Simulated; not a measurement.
# F5Be2RbAs, r2SCAN: a self-consistent calculation at fixed positions

Program: an electronic-structure code (development build), plane waves with its own PAW datasets. The cell is a crystal's, with a point defect. It was generated, and needn't be a real material.

## Input

Lengths are in Å, energies in eV and positions fractional. Keys for the starting density, mixing and convergence are left out.

```yaml
crystal:
  lattice:
    - [4.164913, 2.387606, -0.026045]
    - [4.225777, -2.425259, 0.062029]
    - [0.084877, 0.078881, -6.547038]
  atoms:
    - { symbol: F, position: [0.322198, 0.31809, 0.202017] }
    - { symbol: F, position: [0.575265, 0.920448, 0.473863] }
    - { symbol: Be, position: [0.689343, 0.618978, 0.589522] }
    - { symbol: F, position: [0.662876, 0.666796, 0.817865] }
    - { symbol: F, position: [0.039388, 0.362366, 0.526113] }
    - { symbol: Be, position: [0.356241, 0.260219, 0.435286] }
    - { symbol: F, position: [0.477754, 0.468432, 0.535538] }
    - { symbol: Rb, position: [0.00075, 0.999857, 0.999583] }
    - { symbol: As, position: [0.972939, 0.711287, 0.475654] }
kpoints:
  mp_grid: { grid: [4, 4, 3], shift: [0.5, 0.0, 0.5] }
magnetization:
  spin_polarized: false
scf:
  occupations: { method: fermi_dirac }
  lower_state_search: "off"
hamiltonian:
  pseudopotentials: { kind: paw }
  xc: r2scan
total_charge: -1
basis:
  ecutwfc: 500
```

## Result

- Free energy: -12365.0529 eV per cell, -1373.8948 eV per atom (its zero depends on the PAW datasets)
- Energy extrapolated to zero smearing: -12365.0313 eV per cell
- Valence electrons: 64
- k-points at the start of the run: 24
- Spin: not polarised

Electrons near each atom are the smooth valence density's integral over a sphere (radii in Å: F 0.96, Be 1.31, Rb 1.40, As 1.40). The spheres may overlap, only waves up to 11 Å⁻¹ are summed, and the values aren't ionic charges.

| Atom | Electrons |
|---|---|
| F 1 | 6.80 |
| F 2 | 7.12 |
| Be 3 | 7.17 |
| F 4 | 6.82 |
| F 5 | 7.16 |
| Be 6 | 7.13 |
| F 7 | 6.91 |
| Rb 8 | 7.50 |
| As 9 | 16.95 |

Long-wave Fourier components of the smooth valence density, as its integral over the cell times exp(-iG·r), in electrons:

| h k l | d, Å | Re | Im |
|---|---|---|---|
| 0 0 1 | 6.545 | -23.4 | -0.78 |
| 0 1 0 | 4.205 | -8.14 | 8.54 |
| 1 1 0 | 4.195 | -12.2 | 8.50 |
| 1 0 0 | 4.142 | 5.44 | 2.36 |
| 0 1 -1 | 3.574 | 17.8 | -4.55 |
| 1 0 1 | 3.550 | -11.5 | -3.30 |
| 1 1 1 | 3.546 | 23.9 | -6.05 |
| 1 1 -1 | 3.517 | 1.40 | -12.4 |
| 0 1 1 | 3.503 | 2.92 | -10.1 |
| 1 0 -1 | 3.453 | 6.76 | -0.33 |
| 0 0 2 | 3.272 | 22.3 | 1.67 |
| 0 1 -2 | 2.611 | 11.9 | 3.50 |
| 1 0 2 | 2.607 | 3.98 | 3.71 |
| 1 1 2 | 2.592 | 2.34 | 2.76 |

This state isn't known to be the ground state.
